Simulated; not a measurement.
# Pt6Eu2P2, r2SCAN: a self-consistent calculation at fixed positions

Program: an electronic-structure code (development build), plane waves with its own PAW datasets. The cell is strained, with displaced atoms. It was generated, and needn't be a real material.

## Input

Lengths are in Å, energies in eV and positions fractional. Keys for the starting density, mixing and convergence are left out.

```yaml
crystal:
  lattice:
    - [5.648043, 0.002901, 0.031011]
    - [0.002901, 5.721948, 0.048952]
    - [0.029264, 0.046194, 5.567351]
  atoms:
    - { symbol: Pt, position: [0.022841, 0.504648, 0.144445] }
    - { symbol: Pt, position: [0.494452, 0.999314, 0.855785] }
    - { symbol: Pt, position: [0.250457, 0.19514, 0.512144] }
    - { symbol: Pt, position: [0.260006, 0.778566, 0.501083] }
    - { symbol: Pt, position: [0.74743, 0.768197, 0.508739] }
    - { symbol: Pt, position: [0.762292, 0.266214, 0.49504] }
    - { symbol: Eu, position: [0.995492, 0.008712, 0.998968] }
    - { symbol: Eu, position: [0.525786, 0.485675, 0.004163] }
    - { symbol: P, position: [0.990028, 0.514942, 0.727262] }
    - { symbol: P, position: [0.491848, 0.022355, 0.28508] }
kpoints:
  mp_grid: { grid: [3, 3, 3], shift: [0.0, 0.5, 0.5] }
magnetization:
  spin_polarized: false
scf:
  occupations: { method: fermi_dirac }
  lower_state_search: standard
hamiltonian:
  pseudopotentials: { kind: paw }
  xc: r2scan
basis:
  ecutwfc: 500
```

## Result

- Free energy: -94293.5569 eV per cell, -9429.3557 eV per atom (its zero depends on the PAW datasets)
- Energy extrapolated to zero smearing: -94293.4265 eV per cell
- Valence electrons: 152
- k-points at the start of the run: 14
- Spin: not polarised

Electrons near each atom are the smooth valence density's integral over a sphere (radii in Å: Pt 1.40, Eu 1.40, P 1.39). The spheres may overlap, only waves up to 11 Å⁻¹ are summed, and the values aren't ionic charges.

| Atom | Electrons |
|---|---|
| Pt 1 | 17.18 |
| Pt 2 | 17.27 |
| Pt 3 | 17.46 |
| Pt 4 | 17.36 |
| Pt 5 | 17.18 |
| Pt 6 | 17.18 |
| Eu 7 | 14.72 |
| Eu 8 | 14.72 |
| P 9 | 5.15 |
| P 10 | 5.75 |

Long-wave Fourier components of the smooth valence density, as its integral over the cell times exp(-iG·r), in electrons:

| h k l | d, Å | Re | Im |
|---|---|---|---|
| 0 1 0 | 5.721 | 8.22 | -1.04 |
| 1 0 0 | 5.648 | -0.03 | -0.05 |
| 0 0 1 | 5.566 | -16.0 | 1.39 |
| 0 1 1 | 4.024 | -7.96 | 14.7 |
| 1 1 0 | 4.021 | -8.24 | -7.86 |
| 1 -1 0 | 4.018 | -9.73 | -6.58 |
| 1 0 1 | 3.986 | -0.27 | -14.5 |
| 0 1 -1 | 3.957 | -6.51 | -18.5 |
| 1 0 -1 | 3.943 | 0.99 | 15.9 |
| 1 1 1 | 3.290 | 8.75 | 5.51 |
| 1 -1 -1 | 3.264 | 5.66 | 1.66 |
| 1 -1 1 | 3.251 | 8.45 | 4.61 |
| 1 1 -1 | 3.230 | 4.21 | 9.60 |
| 0 2 0 | 2.861 | 3.88 | 0.88 |

This state isn't known to be the ground state.
